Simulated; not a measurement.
# Pt4Ba2C8P, r2SCAN: a self-consistent calculation at fixed positions

Program: an electronic-structure code (development build), plane waves with its own PAW datasets. The cell is a crystal's, with a point defect. It was generated, and needn't be a real material.

## Input

Lengths are in Å, energies in eV and positions fractional. Keys for the starting density, mixing and convergence are left out.

```yaml
crystal:
  lattice:
    - [7.354426, 0.179726, 0.097804]
    - [0.179726, 7.312806, -0.084701]
    - [0.052131, -0.045147, 3.922885]
  atoms:
    - { symbol: Pt, position: [0.278844, 0.273068, 0.001109] }
    - { symbol: Pt, position: [0.215538, 0.775184, 0.498047] }
    - { symbol: Pt, position: [0.720596, 0.718626, 0.991032] }
    - { symbol: Pt, position: [0.7874, 0.227637, 0.49061] }
    - { symbol: Ba, position: [0.998378, 0.000325, 0.003161] }
    - { symbol: Ba, position: [0.501534, 0.490084, 0.501737] }
    - { symbol: C, position: [0.850557, 0.409434, 0.998326] }
    - { symbol: C, position: [0.085252, 0.347106, 0.500691] }
    - { symbol: C, position: [0.160317, 0.595792, 0.988338] }
    - { symbol: C, position: [0.921799, 0.659168, 0.490837] }
    - { symbol: C, position: [0.343585, 0.086584, 0.50402] }
    - { symbol: C, position: [0.585259, 0.158881, 0.005724] }
    - { symbol: C, position: [0.657041, 0.917563, 0.499487] }
    - { symbol: C, position: [0.407211, 0.847564, 0.003705] }
    - { symbol: P, position: [0.524665, 0.010628, 0.753664] }
kpoints:
  mp_grid: { grid: [3, 3, 5], shift: [0.5, 0.0, 0.0] }
magnetization:
  spin_polarized: false
scf:
  occupations: { method: gaussian, width: 0.0312 }
  lower_state_search: "off"
hamiltonian:
  pseudopotentials: { kind: paw }
  xc: r2scan
basis:
  ecutwfc: 500
```

## Result

- Free energy: -64819.7819 eV per cell, -4321.3188 eV per atom (its zero depends on the PAW datasets)
- Energy extrapolated to zero smearing: -64819.7794 eV per cell
- Valence electrons: 129
- k-points at the start of the run: 23
- Spin: not polarised

Electrons near each atom are the smooth valence density's integral over a sphere (radii in Å: Pt 1.40, Ba 1.40, C 1.06, P 1.39). The spheres may overlap, only waves up to 11 Å⁻¹ are summed, and the values aren't ionic charges.

| Atom | Electrons |
|---|---|
| Pt 1 | 16.96 |
| Pt 2 | 16.97 |
| Pt 3 | 16.92 |
| Pt 4 | 17.00 |
| Ba 5 | 7.57 |
| Ba 6 | 7.56 |
| C 7 | 3.16 |
| C 8 | 3.15 |
| C 9 | 3.16 |
| C 10 | 3.14 |
| C 11 | 3.63 |
| C 12 | 3.96 |
| C 13 | 3.99 |
| C 14 | 3.57 |
| P 15 | 7.60 |

Long-wave Fourier components of the smooth valence density, as its integral over the cell times exp(-iG·r), in electrons:

| h k l | d, Å | Re | Im |
|---|---|---|---|
| 1 0 0 | 7.346 | -2.55 | 0.34 |
| 0 1 0 | 7.305 | 3.75 | -0.98 |
| 1 1 0 | 5.313 | -0.33 | 0.24 |
| 1 -1 0 | 5.056 | -1.18 | -0.94 |
| 0 0 1 | 3.921 | 0.04 | 2.34 |
| 2 0 0 | 3.673 | -33.7 | -0.40 |
| 0 2 0 | 3.652 | -35.6 | -0.54 |
| 1 0 1 | 3.499 | -4.65 | -2.71 |
| 0 1 -1 | 3.490 | -0.92 | -1.68 |
| 0 1 1 | 3.421 | -3.27 | 1.76 |
| 1 0 -1 | 3.420 | -4.21 | 2.47 |
| 2 1 0 | 3.349 | 18.5 | -0.94 |
| 1 2 0 | 3.337 | 8.59 | 0.99 |
| 2 -1 0 | 3.218 | -13.6 | 0.40 |

This state isn't known to be the ground state.
